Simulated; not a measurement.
# LiEuCr, a composed functional: a self-consistent calculation at fixed positions

Program: an electronic-structure code (development build), plane waves with its own PAW datasets. The cell is a known structure type with other elements put in, at an estimated volume. It was generated, and needn't be a real material.

## Input

Lengths are in Å, energies in eV and positions fractional. Keys for the starting density, mixing and convergence are left out.

```yaml
crystal:
  lattice:
    - [0.0, 5.009796, 0.0]
    - [5.009796, 0.0, 0.0]
    - [2.504898, 2.504898, -5.273142]
  atoms:
    - { symbol: Li, position: [0.0, 0.0, 0.0] }
    - { symbol: Eu, position: [0.25, 0.75, 0.5] }
    - { symbol: Cr, position: [0.5, 0.5, 0.0] }
kpoints:
  mp_grid: { grid: [2, 2, 2], shift: [0, 0, 0] }
magnetization:
  spin_polarized: false
scf:
  occupations: { method: fermi_dirac }
hamiltonian:
  pseudopotentials: { kind: paw }
  xc: { preset: r2scan0, exx: 0.202 }
basis:
  ecutwfc: 500
```

## Result

The hybrid ran on the mesh above. Its free energy and density were then corrected to a 4×4×4 mesh, by adding the change that an r2SCAN run showed between the two meshes.

- Free energy: -12348.8925 eV per cell, -4116.2975 eV per atom (its zero depends on the PAW datasets)
- Valence electrons: 34
- Spin: not polarised

Electrons near each atom are the smooth valence density's integral over a sphere (radii in Å: Li 1.40, Eu 1.40, Cr 1.40). The spheres may overlap, only waves up to 11 Å⁻¹ are summed, and the values aren't ionic charges.

| Atom | Electrons |
|---|---|
| Li 1 | 2.36 |
| Eu 2 | 14.47 |
| Cr 3 | 12.64 |

Long-wave Fourier components of the smooth valence density, as its integral over the cell times exp(-iG·r), in electrons:

| h k l | d, Å | Re | Im |
|---|---|---|---|
| 0 0 1 | 5.273 | 1.01 | 0.00 |
| 0 1 0 | 4.525 | -9.23 | 12.4 |
| 0 1 1 | 4.525 | -9.25 | -12.4 |
| 1 0 0 | 4.525 | -9.25 | -12.4 |
| 1 0 1 | 4.525 | -9.23 | 12.4 |
| 1 1 1 | 3.542 | 1.35 | 0.06 |
| 1 -1 0 | 3.542 | 1.25 | 0.00 |
| 1 1 0 | 2.941 | 20.3 | 0.05 |
| 1 1 2 | 2.941 | 20.3 | 0.05 |
| 1 -1 1 | 2.941 | 20.1 | 0.00 |
| 1 -1 -1 | 2.941 | 20.3 | 0.00 |
| 0 1 2 | 2.878 | -7.17 | 9.18 |
| 0 1 -1 | 2.878 | -7.20 | -9.19 |
| 1 0 2 | 2.878 | -7.20 | -9.19 |

This state isn't known to be the ground state.
